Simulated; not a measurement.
# MnN2H2S2, r2SCAN: a self-consistent calculation at fixed positions

Program: an electronic-structure code (development build), plane waves with its own PAW datasets. The cell is a known structure type with other elements put in, then strained and with its atoms displaced. It was generated, and needn't be a real material.

## Input

Lengths are in Å, energies in eV and positions fractional. Keys for the starting density, mixing and convergence are left out.

```yaml
crystal:
  lattice:
    - [-0.024299, 3.952787, -0.002882]
    - [5.381649, -2.010307, 0.007843]
    - [1.623684, -0.005849, -6.061771]
  atoms:
    - { symbol: Mn, position: [0.992691, 0.998302, 0.014327] }
    - { symbol: "N", position: [0.830502, 0.720661, 0.827595] }
    - { symbol: "N", position: [0.146061, 0.300666, 0.160804] }
    - { symbol: H, position: [0.754596, 0.517808, 0.754644] }
    - { symbol: H, position: [0.202921, 0.482616, 0.237144] }
    - { symbol: S, position: [0.588583, 0.261721, 0.729574] }
    - { symbol: S, position: [0.365009, 0.741269, 0.268277] }
kpoints:
  mp_grid: { grid: [5, 4, 3], shift: [0.0, 0.5, 0.5] }
magnetization:
  spin_polarized: false
scf:
  occupations: { method: fermi_dirac }
  lower_state_search: "off"
hamiltonian:
  pseudopotentials: { kind: paw }
  xc: r2scan
basis:
  ecutwfc: 500
```

## Result

- Free energy: -6506.3675 eV per cell, -929.4811 eV per atom (its zero depends on the PAW datasets)
- Energy extrapolated to zero smearing: -6506.2326 eV per cell
- Valence electrons: 39
- k-points at the start of the run: 30
- Spin: not polarised

Electrons near each atom are the smooth valence density's integral over a sphere (radii in Å: Mn 1.40, N 1.02, H 0.66, S 1.32). The spheres may overlap, only waves up to 11 Å⁻¹ are summed, and the values aren't ionic charges.

| Atom | Electrons |
|---|---|
| Mn 1 | 14.03 |
| N 2 | 4.38 |
| N 3 | 4.47 |
| H 4 | 0.79 |
| H 5 | 0.85 |
| S 6 | 5.15 |
| S 7 | 5.16 |

Long-wave Fourier components of the smooth valence density, as its integral over the cell times exp(-iG·r), in electrons:

| h k l | d, Å | Re | Im |
|---|---|---|---|
| 0 0 1 | 6.064 | 16.7 | -1.04 |
| 0 1 0 | 5.188 | 8.60 | 0.28 |
| 0 1 1 | 4.566 | 12.3 | -0.78 |
| 1 -1 0 | 3.709 | 12.4 | 0.47 |
| 1 0 0 | 3.679 | 10.6 | 0.10 |
| 0 1 -1 | 3.520 | 10.1 | 0.69 |
| 1 -1 -1 | 3.300 | 3.17 | 0.36 |
| 1 0 1 | 3.283 | 3.28 | -1.52 |
| 1 -1 1 | 3.043 | 22.1 | 1.45 |
| 0 0 2 | 3.032 | 0.79 | -2.25 |
| 1 0 -1 | 3.023 | 21.5 | 2.27 |
| 0 1 2 | 2.972 | 5.70 | -1.70 |
| 0 2 1 | 2.644 | 9.35 | -0.61 |
| 1 -2 0 | 2.619 | 7.66 | -0.26 |

This state isn't known to be the ground state.
